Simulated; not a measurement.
# SmGe3, PBE: a self-consistent calculation at fixed positions

Program: an electronic-structure code (development build), plane waves with its own PAW datasets. The cell is a known structure type with other elements put in, at an estimated volume. It was generated, and needn't be a real material.

## Input

Lengths are in Å, energies in eV and positions fractional. Keys for the starting density, mixing and convergence are left out.

```yaml
crystal:
  lattice:
    - [4.288739, 0.0, 0.0]
    - [0.0, 4.288739, 0.0]
    - [0.0, 0.0, 4.288739]
  atoms:
    - { symbol: Sm, position: [0.0, 0.0, 0.0] }
    - { symbol: Ge, position: [0.0, 0.5, 0.5] }
    - { symbol: Ge, position: [0.5, 0.0, 0.5] }
    - { symbol: Ge, position: [0.5, 0.5, 0.0] }
kpoints:
  mp_grid: { grid: [4, 4, 4], shift: [0.0, 0.0, 0.0] }
magnetization:
  spin_polarized: false
scf:
  occupations: { method: fermi_dirac }
  lower_state_search: "off"
hamiltonian:
  pseudopotentials: { kind: paw }
  xc: pbe
basis:
  ecutwfc: 420
```

## Result

- Free energy: -21127.2752 eV per cell, -5281.8188 eV per atom (its zero depends on the PAW datasets)
- Energy extrapolated to zero smearing: -21126.9690 eV per cell
- Valence electrons: 58
- k-points at the start of the run: 10
- Spin: not polarised

Electrons near each atom are the smooth valence density's integral over a sphere (radii in Å: Sm 1.40, Ge 1.40). The spheres may overlap, only waves up to 11 Å⁻¹ are summed, and the values aren't ionic charges.

| Atom | Electrons |
|---|---|
| Sm 1 | 13.90 |
| Ge 2 | 12.87 |
| Ge 3 | 12.87 |
| Ge 4 | 12.87 |

Long-wave Fourier components of the smooth valence density, as the integral over the cell of the density times exp(-iG·r), in electrons:

| h k l | d, Å | Re | Im |
|---|---|---|---|
| 0 0 1 | 4.289 | 0.09 | 0.00 |
| 0 1 0 | 4.289 | 0.09 | 0.00 |
| 1 0 0 | 4.289 | 0.09 | 0.00 |
| 0 1 1 | 3.033 | -1.02 | 0.00 |
| 0 1 -1 | 3.033 | -1.02 | 0.00 |
| 1 0 1 | 3.033 | -1.02 | 0.00 |
| 1 0 -1 | 3.033 | -1.02 | 0.00 |
| 1 1 0 | 3.033 | -1.02 | 0.00 |
| 1 -1 0 | 3.033 | -1.02 | 0.00 |
| 1 1 1 | 2.476 | 32.5 | 0.00 |
| 1 1 -1 | 2.476 | 32.5 | 0.00 |
| 1 -1 1 | 2.476 | 32.5 | 0.00 |
| 1 -1 -1 | 2.476 | 32.5 | 0.00 |
| 0 0 2 | 2.144 | 28.7 | 0.00 |

This state isn't known to be the ground state. Spin polarisation was switched off, and a magnetic state may lie much lower.
